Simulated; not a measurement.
# Sb2NdNi2, PBE: a self-consistent calculation at fixed positions

Program: an electronic-structure code (development build), plane waves with its own PAW datasets. The cell is a slab in vacuum. It was generated, and needn't be a real material.

## Input

Lengths are in Å, energies in eV and positions fractional. Keys for the starting density, mixing and convergence are left out.

```yaml
crystal:
  lattice:
    - [5.94349, 0.0, 0.0]
    - [2.799409, -5.306975, 0.0]
    - [0.0, 0.0, 18.77697169]
  atoms:
    - { symbol: Sb, position: [0.236665, 0.254072, 0.47247708] }
    - { symbol: Sb, position: [0.467909, 0.515407, 0.45985048] }
    - { symbol: Nd, position: [0.870096, 0.885694, 0.45268215] }
    - { symbol: Ni, position: [0.867434, 0.34009, 0.5400377] }
    - { symbol: Ni, position: [0.38728, 0.874228, 0.54731785] }
kpoints:
  mp_grid: { grid: [4, 4, 1], shift: [0.0, 0.0, 0.0] }
magnetization:
  spin_polarized: true
scf:
  occupations: { method: gaussian, width: 0.0157 }
hamiltonian:
  pseudopotentials: { kind: paw }
  xc: pbe
efield:
  axis: 3
  dipole_correction: true
  amplitude: 0.229
basis:
  ecutwfc: 420
```

## Result

- Free energy: -31976.7762 eV per cell, -6395.3552 eV per atom (its zero depends on the PAW datasets)
- Energy extrapolated to zero smearing: -31976.7758 eV per cell
- Valence electrons: 80
- k-points at the start of the run: 10
- Spin: collinear
- Total spin moment of the cell: about 4.0 μB

Electrons near each atom are the smooth valence density's integral over a sphere (radii in Å: Sb 1.40, Nd 1.40, Ni 1.38). The spheres may overlap, only waves up to 11 Å⁻¹ are summed, and the values aren't ionic charges. The spin moments are the program's own, from other spheres that don't overlap.

| Atom | Electrons | Spin moment, μB |
|---|---|---|
| Sb 1 | 13.36 | 0.00 |
| Sb 2 | 13.31 | 0.00 |
| Nd 3 | 11.52 | 3.58 |
| Ni 4 | 17.42 | 0.06 |
| Ni 5 | 17.34 | 0.14 |

Long-wave Fourier components of the smooth valence density, as its integral over the cell times exp(-iG·r), in electrons:

| h k l | d, Å | Re | Im |
|---|---|---|---|
| 0 0 1 | 18.777 | -76.3 | -0.55 |
| 0 0 2 | 9.389 | 65.8 | 0.56 |
| 0 0 3 | 6.259 | -50.8 | 0.16 |
| 0 1 0 | 5.307 | -2.14 | -6.60 |
| 1 0 0 | 5.257 | -5.40 | -5.86 |
| 1 1 0 | 5.114 | 3.44 | -21.0 |
| 0 1 1 | 5.107 | 2.39 | 8.81 |
| 0 1 -1 | 5.107 | 2.11 | 4.66 |
| 1 0 1 | 5.062 | 4.58 | 5.70 |
| 1 0 -1 | 5.062 | 5.58 | 5.77 |
| 1 1 1 | 4.934 | 8.43 | 19.9 |
| 1 1 -1 | 4.934 | -14.7 | 20.6 |
| 0 0 4 | 4.694 | 33.7 | -1.39 |
| 0 1 2 | 4.620 | -2.80 | -11.0 |

This state isn't known to be the ground state. An open f shell has many self-consistent states, and a run often ends in a higher one.
